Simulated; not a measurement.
# Bi4Lu2Au2, a composed functional: a self-consistent calculation at fixed positions

Program: an electronic-structure code (development build), plane waves with its own PAW datasets. The cell is a known structure type with other elements put in, at an estimated volume, with no exact symmetry. It was generated, and needn't be a real material.

## Input

Lengths are in Å, energies in eV and positions fractional. Keys for the starting density, mixing and convergence are left out.

```yaml
crystal:
  lattice:
    - [4.47025189, -0.00552463, 0.01284272]
    - [-0.00552463, 4.37385839, -0.01118052]
    - [0.02757607, -0.0240062, 9.59963527]
  atoms:
    - { symbol: Bi, position: [0.220011, 0.215029, 0.793472] }
    - { symbol: Bi, position: [0.789502, 0.752529, 0.160409] }
    - { symbol: Lu, position: [0.748634, 0.733117, 0.767735] }
    - { symbol: Lu, position: [0.21461, 0.283487, 0.236826] }
    - { symbol: Bi, position: [0.726288, 0.258073, 0.495276] }
    - { symbol: Bi, position: [0.223032, 0.690812, 0.510349] }
    - { symbol: Au, position: [0.733785, 0.193909, 0.028889] }
    - { symbol: Au, position: [0.184734, 0.709177, 0.984168] }
kpoints:
  mp_grid: { grid: [3, 3, 1], shift: [0, 0, 0] }
magnetization:
  spin_polarized: false
scf:
  occupations: { method: fermi_dirac }
hamiltonian:
  pseudopotentials: { kind: paw }
  xc:
    exchange: pbe
    correlation: pbe
    exx: { coeff: 0.414, omega: 0.155 }
basis:
  ecutwfc: 420
```

## Result

The hybrid ran on the mesh above. Its free energy and density were then corrected to a 4×4×2 mesh, by adding the change that a PBE run showed between the two meshes.

- Free energy: -105385.2556 eV per cell, -13173.1570 eV per atom (its zero depends on the PAW datasets)
- Valence electrons: 148
- k-points at the start of the run: 5
- Spin: not polarised

Electrons near each atom are the smooth valence density's integral over a sphere (radii in Å: Bi 1.40, Lu 1.40, Au 1.40). The spheres may overlap, only waves up to 11 Å⁻¹ are summed, and the values aren't ionic charges.

| Atom | Electrons |
|---|---|
| Bi 1 | 13.05 |
| Bi 2 | 13.43 |
| Lu 3 | 22.81 |
| Lu 4 | 22.80 |
| Bi 5 | 12.96 |
| Bi 6 | 12.96 |
| Au 7 | 18.24 |
| Au 8 | 18.17 |

Long-wave Fourier components of the smooth valence density, as its integral over the cell times exp(-iG·r), in electrons:

| h k l | d, Å | Re | Im |
|---|---|---|---|
| 0 0 1 | 9.599 | 23.7 | 0.60 |
| 0 0 2 | 4.800 | -3.43 | -6.40 |
| 1 0 0 | 4.470 | 13.8 | 1.60 |
| 0 1 0 | 4.374 | -6.99 | 0.32 |
| 1 0 1 | 4.061 | -9.44 | 0.26 |
| 1 0 -1 | 4.043 | 22.1 | 7.84 |
| 0 1 -1 | 3.988 | 30.6 | 1.98 |
| 0 1 1 | 3.973 | -19.5 | 7.17 |
| 1 0 2 | 3.281 | 8.08 | 3.29 |
| 1 0 -2 | 3.262 | -12.4 | 4.39 |
| 0 1 -2 | 3.241 | 1.19 | 4.35 |
| 0 1 2 | 3.225 | 1.45 | 2.85 |
| 0 0 3 | 3.200 | -19.0 | -8.31 |
| 1 -1 0 | 3.130 | 9.50 | 4.68 |

This state isn't known to be the ground state.
